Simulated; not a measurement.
# Ca2Sn6, RPBE: a self-consistent calculation at fixed positions

Program: an electronic-structure code (development build), plane waves with its own PAW datasets. The cell is strained, with displaced atoms. It was generated, and needn't be a real material.

## Input

Lengths are in Å, energies in eV and positions fractional. Keys for the starting density, mixing and convergence are left out.

```yaml
crystal:
  lattice:
    - [4.884074, 0.002662, -4.851544]
    - [-0.016113, 4.846261, -0.018775]
    - [4.90178, -0.034888, 4.869251]
  atoms:
    - { symbol: Ca, position: [0.003999, 0.971444, 0.012235] }
    - { symbol: Ca, position: [0.487107, 0.990101, 0.507222] }
    - { symbol: Sn, position: [0.259758, 0.487678, 0.745322] }
    - { symbol: Sn, position: [0.753961, 0.508225, 0.252311] }
    - { symbol: Sn, position: [0.99327, 0.997025, 0.507026] }
    - { symbol: Sn, position: [0.497287, 0.019206, 0.995354] }
    - { symbol: Sn, position: [0.258031, 0.50042, 0.250011] }
    - { symbol: Sn, position: [0.745849, 0.497009, 0.739088] }
kpoints:
  mp_grid: { grid: [3, 4, 3], shift: [0.0, 0.0, 0.5] }
magnetization:
  spin_polarized: false
scf:
  occupations: { method: gaussian, width: 0.0274 }
  lower_state_search: "off"
hamiltonian:
  pseudopotentials: { kind: paw }
  xc: rpbe
basis:
  ecutwfc: 420
```

## Result

- Free energy: -39841.9215 eV per cell, -4980.2402 eV per atom (its zero depends on the PAW datasets)
- Energy extrapolated to zero smearing: -39841.9210 eV per cell
- Valence electrons: 104
- k-points at the start of the run: 19
- Spin: not polarised

Electrons near each atom are the smooth valence density's integral over a sphere (radii in Å: Ca 1.40, Sn 1.40). The spheres may overlap, only waves up to 11 Å⁻¹ are summed, and the values aren't ionic charges.

| Atom | Electrons |
|---|---|
| Ca 1 | 8.40 |
| Ca 2 | 8.43 |
| Sn 3 | 12.14 |
| Sn 4 | 12.12 |
| Sn 5 | 12.12 |
| Sn 6 | 12.12 |
| Sn 7 | 12.13 |
| Sn 8 | 12.12 |

Long-wave Fourier components of the smooth valence density, as its integral over the cell times exp(-iG·r), in electrons:

| h k l | d, Å | Re | Im |
|---|---|---|---|
| 0 0 1 | 6.909 | -1.41 | 0.60 |
| 1 0 0 | 6.884 | -1.39 | -0.58 |
| 1 0 1 | 4.893 | -6.90 | -2.28 |
| 1 0 -1 | 4.860 | -6.90 | 0.64 |
| 0 1 0 | 4.846 | -7.09 | 0.26 |
| 0 1 -1 | 3.986 | -0.68 | -1.12 |
| 1 1 0 | 3.964 | 0.07 | 1.73 |
| 1 -1 0 | 3.961 | 2.13 | -2.75 |
| 0 1 1 | 3.949 | 2.53 | 0.02 |
| 1 -1 1 | 3.454 | -5.96 | -2.10 |
| 0 0 2 | 3.454 | -5.90 | -3.32 |
| 1 1 -1 | 3.445 | -5.99 | 2.86 |
| 2 0 0 | 3.442 | -5.86 | 3.77 |
| 1 1 1 | 3.432 | -5.87 | 2.56 |

This state isn't known to be the ground state.
